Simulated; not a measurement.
# Ge6Yb3Rh6, a composed functional: a self-consistent calculation at fixed positions

Program: an electronic-structure code (development build), plane waves with its own PAW datasets. The cell is a slab in vacuum. It was generated, and needn't be a real material.

## Input

Lengths are in Å, energies in eV and positions fractional. Keys for the starting density, mixing and convergence are left out.

```yaml
crystal:
  lattice:
    - [4.078045, 0.0, 0.0]
    - [2.053972, 5.447994, 0.0]
    - [0.0, 0.0, 21.157531]
  atoms:
    - { symbol: Ge, position: [0.28827, 0.374672, 0.095734] }
    - { symbol: Ge, position: [0.148603, 0.687985, 0.264063] }
    - { symbol: Ge, position: [0.056141, 0.94898, 0.440915] }
    - { symbol: Ge, position: [0.518468, 0.980829, 0.135844] }
    - { symbol: Ge, position: [0.375882, 0.243713, 0.317896] }
    - { symbol: Ge, position: [0.270332, 0.52881, 0.481031] }
    - { symbol: Yb, position: [0.988906, 0.021939, 0.02414] }
    - { symbol: Yb, position: [0.838709, 0.334475, 0.200457] }
    - { symbol: Yb, position: [0.699089, 0.579786, 0.375679] }
    - { symbol: Rh, position: [0.11206, 0.725491, 0.162242] }
    - { symbol: Rh, position: [0.998615, 0.033367, 0.336488] }
    - { symbol: Rh, position: [0.858375, 0.274513, 0.513739] }
    - { symbol: Rh, position: [0.691663, 0.586663, 0.062595] }
    - { symbol: Rh, position: [0.550135, 0.870161, 0.248691] }
    - { symbol: Rh, position: [0.407022, 0.15967, 0.42113] }
kpoints:
  mp_grid: { grid: [5, 4, 1], shift: [0.0, 0.0, 0.0] }
magnetization:
  spin_polarized: false
scf:
  occupations: { method: gaussian, width: 0.0207 }
  lower_state_search: "off"
hamiltonian:
  pseudopotentials: { kind: paw }
  xc: { exchange: { b88: 0.28, rpbe: 0.72 }, correlation: lda }
basis:
  ecutwfc: 420
```

## Result

- Free energy: -106494.9152 eV per cell, -7099.6610 eV per atom (its zero depends on the PAW datasets)
- Energy extrapolated to zero smearing: -106494.9132 eV per cell
- Valence electrons: 258
- k-points at the start of the run: 11
- Spin: not polarised

Electrons near each atom are the smooth valence density's integral over a sphere (radii in Å: Ge 1.40, Yb 1.40, Rh 1.40). The spheres may overlap, only waves up to 11 Å⁻¹ are summed, and the values aren't ionic charges.

| Atom | Electrons |
|---|---|
| Ge 1 | 13.44 |
| Ge 2 | 13.94 |
| Ge 3 | 13.74 |
| Ge 4 | 13.38 |
| Ge 5 | 13.70 |
| Ge 6 | 13.17 |
| Yb 7 | 22.03 |
| Yb 8 | 22.15 |
| Yb 9 | 22.14 |
| Rh 10 | 16.71 |
| Rh 11 | 16.75 |
| Rh 12 | 16.19 |
| Rh 13 | 16.30 |
| Rh 14 | 16.68 |
| Rh 15 | 16.78 |

Long-wave Fourier components of the smooth valence density, as its integral over the cell times exp(-iG·r), in electrons:

| h k l | d, Å | Re | Im |
|---|---|---|---|
| 0 0 1 | 21.157 | -15.0 | -153 |
| 0 0 2 | 10.579 | 12.7 | 0.37 |
| 0 0 3 | 7.053 | -9.15 | -44.6 |
| 0 1 0 | 5.448 | 5.67 | -9.96 |
| 0 0 4 | 5.289 | 9.29 | -1.38 |
| 0 1 1 | 5.276 | 13.4 | 15.4 |
| 0 1 -1 | 5.276 | 1.32 | 20.5 |
| 0 1 2 | 4.843 | 6.77 | -8.07 |
| 0 1 -2 | 4.843 | -2.87 | -32.1 |
| 0 1 3 | 4.311 | 17.5 | 7.89 |
| 0 1 -3 | 4.311 | 27.7 | 5.78 |
| 0 0 5 | 4.231 | 3.78 | -16.9 |
| 1 1 0 | 3.823 | 21.6 | -14.5 |
| 1 0 0 | 3.816 | 19.6 | 4.85 |

This state isn't known to be the ground state.
